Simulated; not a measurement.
# KSe4P3, r2SCAN: a self-consistent calculation at fixed positions

Program: an electronic-structure code (development build), plane waves with its own PAW datasets. The cell is a known structure type with other elements put in, at an estimated volume. It was generated, and needn't be a real material.

## Input

Lengths are in Å, energies in eV and positions fractional. Keys for the starting density, mixing and convergence are left out.

```yaml
crystal:
  lattice:
    - [4.357688, 0.0, 0.0]
    - [-2.178844, 3.773873, 0.0]
    - [-2.178844, 1.257958, 11.805286]
  atoms:
    - { symbol: K, position: [0.5, 0.5, 0.5] }
    - { symbol: Se, position: [0.09027, 0.90973, 0.27081] }
    - { symbol: Se, position: [0.90973, 0.09027, 0.72919] }
    - { symbol: Se, position: [0.30177, 0.69823, 0.90531] }
    - { symbol: Se, position: [0.69823, 0.30177, 0.09469] }
    - { symbol: P, position: [0.22904, 0.77096, 0.68712] }
    - { symbol: P, position: [0.77096, 0.22904, 0.31288] }
    - { symbol: P, position: [0.0, 0.0, 0.0] }
kpoints:
  mp_grid: { grid: [5, 5, 2], shift: [0.5, 0.5, 0.0] }
magnetization:
  spin_polarized: false
scf:
  occupations: { method: gaussian, width: 0.0418 }
  lower_state_search: "off"
hamiltonian:
  pseudopotentials: { kind: paw }
  xc: r2scan
basis:
  ecutwfc: 500
```

## Result

- Free energy: -25729.8221 eV per cell, -3216.2278 eV per atom (its zero depends on the PAW datasets)
- Energy extrapolated to zero smearing: -25729.8198 eV per cell
- Valence electrons: 88
- k-points at the start of the run: 18
- Spin: not polarised

Electrons near each atom are the smooth valence density's integral over a sphere (radii in Å: K 1.40, Se 1.40, P 1.39). The spheres may overlap, only waves up to 11 Å⁻¹ are summed, and the values aren't ionic charges.

| Atom | Electrons |
|---|---|
| K 1 | 7.86 |
| Se 2 | 14.96 |
| Se 3 | 14.96 |
| Se 4 | 14.86 |
| Se 5 | 14.86 |
| P 6 | 4.26 |
| P 7 | 4.26 |
| P 8 | 4.00 |

Long-wave Fourier components of the smooth valence density, as its integral over the cell times exp(-iG·r), in electrons:

| h k l | d, Å | Re | Im |
|---|---|---|---|
| 0 0 1 | 11.805 | 14.2 | 0.00 |
| 0 0 2 | 5.903 | -11.1 | 0.00 |
| 0 0 3 | 3.935 | 5.71 | 0.00 |
| 0 1 0 | 3.753 | 10.1 | 0.00 |
| 1 0 0 | 3.753 | 10.1 | 0.00 |
| 1 -1 -1 | 3.753 | 10.1 | 0.00 |
| 0 1 1 | 3.691 | -5.52 | 0.00 |
| 1 0 -1 | 3.691 | -5.52 | 0.00 |
| 1 -1 0 | 3.691 | -5.51 | 0.00 |
| 0 1 -1 | 3.472 | 2.71 | 0.00 |
| 1 0 1 | 3.472 | 2.71 | 0.00 |
| 1 -1 -2 | 3.472 | 2.72 | 0.00 |
| 0 1 2 | 3.331 | -45.9 | 0.00 |
| 1 0 -2 | 3.331 | -45.9 | 0.00 |

This state isn't known to be the ground state.
